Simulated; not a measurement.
# Se2Sb2O8, r2SCAN: a self-consistent calculation at fixed positions

Program: an electronic-structure code (development build), plane waves with its own PAW datasets. The cell is a known structure type with other elements put in, then strained and with its atoms displaced. It was generated, and needn't be a real material.

## Input

Lengths are in Å, energies in eV and positions fractional. Keys for the starting density, mixing and convergence are left out.

```yaml
crystal:
  lattice:
    - [0.0272, 4.813604, -0.071041]
    - [5.584942, 0.030397, -0.076171]
    - [-1.530688, 2.482442, -5.63887]
  atoms:
    - { symbol: Se, position: [0.722677, 0.774564, 0.560294] }
    - { symbol: Se, position: [0.256899, 0.21253, 0.453585] }
    - { symbol: Sb, position: [0.022781, 0.965525, 0.997264] }
    - { symbol: Sb, position: [0.519647, 0.457207, 0.985135] }
    - { symbol: O, position: [0.021191, 0.953163, 0.692894] }
    - { symbol: O, position: [0.187352, 0.532299, 0.297637] }
    - { symbol: O, position: [0.960121, 0.993059, 0.328949] }
    - { symbol: O, position: [0.823649, 0.4482, 0.734231] }
    - { symbol: O, position: [0.314412, 0.1267, 0.843227] }
    - { symbol: O, position: [0.743143, 0.28367, 0.120867] }
    - { symbol: O, position: [0.661691, 0.796465, 0.117779] }
    - { symbol: O, position: [0.258593, 0.68217, 0.870782] }
kpoints:
  mp_grid: { grid: [4, 4, 3], shift: [0.5, 0.0, 0.5] }
magnetization:
  spin_polarized: false
scf:
  occupations: { method: fermi_dirac }
  lower_state_search: "off"
hamiltonian:
  pseudopotentials: { kind: paw }
  xc: r2scan
basis:
  ecutwfc: 500
```

## Result

- Free energy: -28485.5603 eV per cell, -2373.7967 eV per atom (its zero depends on the PAW datasets)
- Energy extrapolated to zero smearing: -28485.4672 eV per cell
- Valence electrons: 110
- k-points at the start of the run: 24
- Spin: not polarised

Electrons near each atom are the smooth valence density's integral over a sphere (radii in Å: Se 1.40, Sb 1.40, O 0.95). The spheres may overlap, only waves up to 11 Å⁻¹ are summed, and the values aren't ionic charges.

| Atom | Electrons |
|---|---|
| Se 1 | 14.50 |
| Se 2 | 14.42 |
| Sb 3 | 14.95 |
| Sb 4 | 14.21 |
| O 5 | 5.67 |
| O 6 | 5.60 |
| O 7 | 5.65 |
| O 8 | 5.89 |
| O 9 | 5.84 |
| O 10 | 5.75 |
| O 11 | 5.73 |
| O 12 | 5.87 |

Long-wave Fourier components of the smooth valence density, as its integral over the cell times exp(-iG·r), in electrons:

| h k l | d, Å | Re | Im |
|---|---|---|---|
| 0 0 1 | 5.622 | 6.73 | 4.08 |
| 0 1 0 | 5.404 | 7.52 | 1.81 |
| 0 1 -1 | 4.506 | 1.18 | -0.22 |
| 1 0 1 | 4.472 | -7.41 | 1.27 |
| 1 0 0 | 4.377 | 6.46 | -0.25 |
| 1 1 0 | 3.611 | 4.22 | -0.34 |
| 1 -1 1 | 3.596 | 3.46 | -6.87 |
| 0 1 1 | 3.481 | -11.6 | 0.41 |
| 1 1 1 | 3.312 | 44.3 | 1.29 |
| 1 -1 0 | 3.225 | 36.9 | -6.48 |
| 1 0 2 | 3.000 | 21.2 | 1.99 |
| 1 0 -1 | 2.915 | -3.96 | 1.80 |
| 1 -1 2 | 2.865 | 34.1 | -3.82 |
| 1 1 -1 | 2.823 | 26.0 | 1.04 |

This state isn't known to be the ground state.
